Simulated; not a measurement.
# Mn6Ge6Zr, PBE: a self-consistent calculation at fixed positions

Program: an electronic-structure code (development build), plane waves with its own PAW datasets. The cell is strained, with displaced atoms. It was generated, and needn't be a real material.

## Input

Lengths are in Å, energies in eV and positions fractional. Keys for the starting density, mixing and convergence are left out.

```yaml
crystal:
  lattice:
    - [2.502985, 4.476012, 0.03379]
    - [-2.512993, 4.48179, -0.015474]
    - [0.077642, 0.016666, 8.105753]
  atoms:
    - { symbol: Mn, position: [0.495707, 0.506707, 0.259851] }
    - { symbol: Mn, position: [0.480417, 0.005361, 0.227729] }
    - { symbol: Mn, position: [0.016482, 0.519257, 0.291851] }
    - { symbol: Mn, position: [0.045483, 0.502127, 0.739164] }
    - { symbol: Mn, position: [0.499273, 0.946318, 0.764076] }
    - { symbol: Mn, position: [0.488725, 0.472858, 0.755959] }
    - { symbol: Ge, position: [0.332024, 0.360695, 0.502702] }
    - { symbol: Ge, position: [0.604882, 0.676414, 0.488224] }
    - { symbol: Zr, position: [0.986581, 0.044468, 0.505031] }
    - { symbol: Ge, position: [0.008193, 0.954529, 0.148768] }
    - { symbol: Ge, position: [0.99747, 0.048049, 0.826103] }
    - { symbol: Ge, position: [0.385987, 0.192012, 0.972224] }
    - { symbol: Ge, position: [0.659506, 0.666269, 0.983636] }
kpoints:
  mp_grid: { grid: [4, 4, 3], shift: [0.5, 0.0, 0.5] }
magnetization:
  spin_polarized: false
scf:
  occupations: { method: fermi_dirac }
  lower_state_search: "off"
hamiltonian:
  pseudopotentials: { kind: paw }
  xc: pbe
basis:
  ecutwfc: 420
```

## Result

- Free energy: -53344.4842 eV per cell, -4103.4219 eV per atom (its zero depends on the PAW datasets)
- Energy extrapolated to zero smearing: -53344.1968 eV per cell
- Valence electrons: 186
- k-points at the start of the run: 24
- Spin: not polarised

Electrons near each atom are the smooth valence density's integral over a sphere (radii in Å: Mn 1.40, Ge 1.40, Zr 1.40). The spheres may overlap, only waves up to 11 Å⁻¹ are summed, and the values aren't ionic charges.

| Atom | Electrons |
|---|---|
| Mn 1 | 14.95 |
| Mn 2 | 15.00 |
| Mn 3 | 14.93 |
| Mn 4 | 15.06 |
| Mn 5 | 15.60 |
| Mn 6 | 15.15 |
| Ge 7 | 13.63 |
| Ge 8 | 13.51 |
| Zr 9 | 10.08 |
| Ge 10 | 13.06 |
| Ge 11 | 13.28 |
| Ge 12 | 13.86 |
| Ge 13 | 13.44 |

Long-wave Fourier components of the smooth valence density, as the integral over the cell of the density times exp(-iG·r), in electrons:

| h k l | d, Å | Re | Im |
|---|---|---|---|
| 0 0 1 | 8.104 | 1.15 | 4.88 |
| 1 1 0 | 4.479 | -15.1 | -3.60 |
| 0 1 0 | 4.380 | -9.53 | 1.97 |
| 1 0 0 | 4.372 | -23.8 | -8.22 |
| 0 0 2 | 4.052 | -28.6 | 11.0 |
| 1 1 1 | 3.927 | -1.09 | -4.93 |
| 1 1 -1 | 3.913 | -7.00 | -2.84 |
| 1 0 1 | 3.878 | -0.69 | 3.83 |
| 0 1 -1 | 3.878 | 14.5 | -0.33 |
| 0 1 1 | 3.830 | 27.5 | 0.78 |
| 1 0 -1 | 3.818 | -3.88 | 4.91 |
| 1 1 2 | 3.011 | 3.66 | -14.2 |
| 1 0 2 | 3.000 | -6.05 | 2.75 |
| 1 1 -2 | 2.999 | -7.69 | -1.39 |

This state isn't known to be the ground state. Spin polarisation was switched off, and a magnetic state may lie much lower.
